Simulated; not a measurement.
# CsCdCl3, B3LYP: a self-consistent calculation at fixed positions

Program: an electronic-structure code (development build), plane waves with its own PAW datasets. The cell is a known structure type with other elements put in, at an estimated volume. It was generated, and needn't be a real material.

## Input

Lengths are in Å, energies in eV and positions fractional. Keys for the starting density, mixing and convergence are left out.

```yaml
crystal:
  lattice:
    - [5.210119, 0.0, 0.0]
    - [0.0, 5.210119, 0.0]
    - [0.0, 0.0, 5.210119]
  atoms:
    - { symbol: Cs, position: [0.0, 0.0, 0.0] }
    - { symbol: Cd, position: [0.5, 0.5, 0.5] }
    - { symbol: Cl, position: [0.0, 0.5, 0.5] }
    - { symbol: Cl, position: [0.5, 0.0, 0.5] }
    - { symbol: Cl, position: [0.5, 0.5, 0.0] }
kpoints:
  mp_grid: { grid: [2, 2, 2], shift: [0, 0, 0] }
magnetization:
  spin_polarized: false
scf:
  occupations: { method: fermi_dirac, width: 0.0163 }
hamiltonian:
  pseudopotentials: { kind: paw }
  xc: b3lyp
basis:
  ecutwfc: 420
```

## Result

The hybrid ran on the mesh above. Its free energy and density were then corrected to a 4×4×4 mesh, by adding the change that a BLYP run showed between the two meshes.

- Free energy: -17217.6362 eV per cell, -3443.5272 eV per atom (its zero depends on the PAW datasets)
- Valence electrons: 50
- k-points at the start of the run: 4
- Spin: not polarised

Electrons near each atom are the smooth valence density's integral over a sphere (radii in Å: Cs 1.40, Cd 1.40, Cl 1.28). The spheres may overlap, only waves up to 11 Å⁻¹ are summed, and the values aren't ionic charges.

| Atom | Electrons |
|---|---|
| Cs 1 | 6.68 |
| Cd 2 | 18.59 |
| Cl 3 | 6.26 |
| Cl 4 | 6.26 |
| Cl 5 | 6.26 |

Long-wave Fourier components of the smooth valence density, as its integral over the cell times exp(-iG·r), in electrons:

| h k l | d, Å | Re | Im |
|---|---|---|---|
| 0 0 1 | 5.210 | -16.7 | 0.00 |
| 0 1 0 | 5.210 | -16.7 | 0.00 |
| 1 0 0 | 5.210 | -16.7 | 0.00 |
| 0 1 1 | 3.684 | 14.7 | 0.00 |
| 0 1 -1 | 3.684 | 14.7 | 0.00 |
| 1 0 1 | 3.684 | 14.7 | 0.00 |
| 1 0 -1 | 3.684 | 14.7 | 0.00 |
| 1 1 0 | 3.684 | 14.7 | 0.00 |
| 1 -1 0 | 3.684 | 14.7 | 0.00 |
| 1 1 1 | 3.008 | 0.25 | 0.00 |
| 1 1 -1 | 3.008 | 0.25 | 0.00 |
| 1 -1 1 | 3.008 | 0.25 | 0.00 |
| 1 -1 -1 | 3.008 | 0.25 | 0.00 |
| 0 0 2 | 2.605 | 22.7 | 0.00 |

This state isn't known to be the ground state.
